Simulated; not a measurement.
# DyAu, PBEsol: a self-consistent calculation at fixed positions

Program: an electronic-structure code (development build), plane waves with its own PAW datasets. The cell is a known structure type with other elements put in, then strained and with its atoms displaced. It was generated, and needn't be a real material.

## Input

Lengths are in Å, energies in eV and positions fractional. Keys for the starting density, mixing and convergence are left out.

```yaml
crystal:
  lattice:
    - [3.730882, -0.019965, 0.088116]
    - [-0.019965, 3.600727, 0.00953]
    - [0.088116, 0.00953, 3.674539]
  atoms:
    - { symbol: Dy, position: [0.432806, 0.544644, 0.501962] }
    - { symbol: Au, position: [0.014566, 0.929932, 0.952234] }
kpoints:
  mp_grid: { grid: [5, 5, 5], shift: [0.5, 0.5, 0.0] }
magnetization:
  spin_polarized: false
scf:
  occupations: { method: gaussian, width: 0.1271 }
  lower_state_search: "off"
hamiltonian:
  pseudopotentials: { kind: paw }
  xc: pbesol
basis:
  ecutwfc: 420
```

## Result

- Free energy: -23500.9965 eV per cell, -11750.4983 eV per atom (its zero depends on the PAW datasets)
- Energy extrapolated to zero smearing: -23500.8264 eV per cell
- Valence electrons: 39
- k-points at the start of the run: 63
- Spin: not polarised

Electrons near each atom are the smooth valence density's integral over a sphere (radii in Å: Dy 1.40, Au 1.40). The spheres may overlap, only waves up to 11 Å⁻¹ are summed, and the values aren't ionic charges.

| Atom | Electrons |
|---|---|
| Dy 1 | 17.95 |
| Au 2 | 17.89 |

Long-wave Fourier components of the smooth valence density, as its integral over the cell times exp(-iG·r), in electrons:

| h k l | d, Å | Re | Im |
|---|---|---|---|
| 1 0 0 | 3.728 | 0.54 | -7.23 |
| 0 0 1 | 3.671 | -1.31 | 4.24 |
| 0 1 0 | 3.600 | -1.46 | 9.74 |
| 1 0 1 | 2.680 | 20.9 | 6.80 |
| 1 -1 0 | 2.604 | 17.4 | 2.19 |
| 0 1 1 | 2.578 | 18.2 | 3.51 |
| 1 1 0 | 2.575 | 20.6 | 5.01 |
| 0 1 -1 | 2.563 | 20.7 | -1.59 |
| 1 0 -1 | 2.556 | 19.3 | 0.90 |
| 1 -1 1 | 2.154 | 0.27 | -7.89 |
| 1 1 1 | 2.146 | -3.22 | 3.50 |
| 1 -1 -1 | 2.095 | -1.97 | -11.6 |
| 1 1 -1 | 2.073 | -1.64 | -1.05 |
| 2 0 0 | 1.864 | 11.3 | 4.76 |

This state isn't known to be the ground state.
